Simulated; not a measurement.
# Pt4Er4Ge8, r2SCAN: a self-consistent calculation at fixed positions

Program: an electronic-structure code (development build), plane waves with its own PAW datasets. The cell is strained, with displaced atoms. It was generated, and needn't be a real material.

## Input

Lengths are in Å, energies in eV and positions fractional. Keys for the starting density, mixing and convergence are left out.

```yaml
crystal:
  lattice:
    - [0.020524, -0.032129, 8.555366]
    - [4.231416, 0.002832, 0.010125]
    - [2.110815, 7.992991, -4.302665]
  atoms:
    - { symbol: Pt, position: [0.392097, 0.355805, 0.307816] }
    - { symbol: Pt, position: [0.114058, 0.672063, 0.7101] }
    - { symbol: Pt, position: [0.609173, 0.633455, 0.708483] }
    - { symbol: Pt, position: [0.891518, 0.350232, 0.293568] }
    - { symbol: Er, position: [0.69151, 0.827583, 0.351764] }
    - { symbol: Er, position: [0.302586, 0.22122, 0.615123] }
    - { symbol: Ge, position: [0.576376, 0.41895, 0.1608] }
    - { symbol: Ge, position: [0.412917, 0.584032, 0.829892] }
    - { symbol: Ge, position: [0.075795, 0.406186, 0.1505] }
    - { symbol: Ge, position: [0.903024, 0.598773, 0.837437] }
    - { symbol: Er, position: [0.271001, 0.986398, 0.003754] }
    - { symbol: Er, position: [0.7254, 0.005678, 0.000208] }
    - { symbol: Ge, position: [0.641476, 0.177081, 0.600351] }
    - { symbol: Ge, position: [0.030558, 0.771597, 0.413014] }
    - { symbol: Ge, position: [0.365627, 0.780223, 0.4029] }
    - { symbol: Ge, position: [0.953754, 0.224302, 0.593023] }
kpoints:
  mp_grid: { grid: [3, 5, 3], shift: [0.5, 0.0, 0.5] }
magnetization:
  spin_polarized: false
scf:
  occupations: { method: gaussian, width: 0.2987 }
  lower_state_search: standard
hamiltonian:
  pseudopotentials: { kind: paw }
  xc: r2scan
basis:
  ecutwfc: 500
```

## Result

- Free energy: -132967.8039 eV per cell, -8310.4877 eV per atom (its zero depends on the PAW datasets)
- Energy extrapolated to zero smearing: -132966.8677 eV per cell
- Valence electrons: 272
- k-points at the start of the run: 23
- Spin: not polarised

Electrons near each atom are the smooth valence density's integral over a sphere (radii in Å: Pt 1.40, Er 1.40, Ge 1.40). The spheres may overlap, only waves up to 11 Å⁻¹ are summed, and the values aren't ionic charges.

| Atom | Electrons |
|---|---|
| Pt 1 | 17.52 |
| Pt 2 | 17.52 |
| Pt 3 | 17.60 |
| Pt 4 | 17.53 |
| Er 5 | 20.33 |
| Er 6 | 20.18 |
| Ge 7 | 13.54 |
| Ge 8 | 13.64 |
| Ge 9 | 13.16 |
| Ge 10 | 13.31 |
| Er 11 | 19.93 |
| Er 12 | 19.96 |
| Ge 13 | 13.35 |
| Ge 14 | 13.46 |
| Ge 15 | 13.47 |
| Ge 16 | 13.30 |

Long-wave Fourier components of the smooth valence density, as its integral over the cell times exp(-iG·r), in electrons:

| h k l | d, Å | Re | Im |
|---|---|---|---|
| 0 0 1 | 7.975 | -21.2 | -1.21 |
| 1 0 -1 | 7.563 | -15.2 | 2.00 |
| 1 0 0 | 7.516 | -12.1 | 1.66 |
| 1 0 -2 | 4.531 | 13.5 | -5.61 |
| 1 0 1 | 4.501 | 9.58 | 3.65 |
| 2 0 -1 | 4.278 | -30.1 | -2.01 |
| 0 1 1 | 4.091 | -7.23 | 1.29 |
| 0 1 0 | 4.088 | -14.3 | 1.02 |
| 0 0 2 | 3.988 | -16.7 | -0.46 |
| 1 1 0 | 3.800 | -12.0 | 5.30 |
| 1 -1 -1 | 3.786 | -18.3 | -3.97 |
| 2 0 -2 | 3.781 | 11.7 | 2.96 |
| 2 0 0 | 3.758 | -10.3 | 2.28 |
| 1 1 -1 | 3.433 | 2.56 | -10.3 |

This state isn't known to be the ground state.
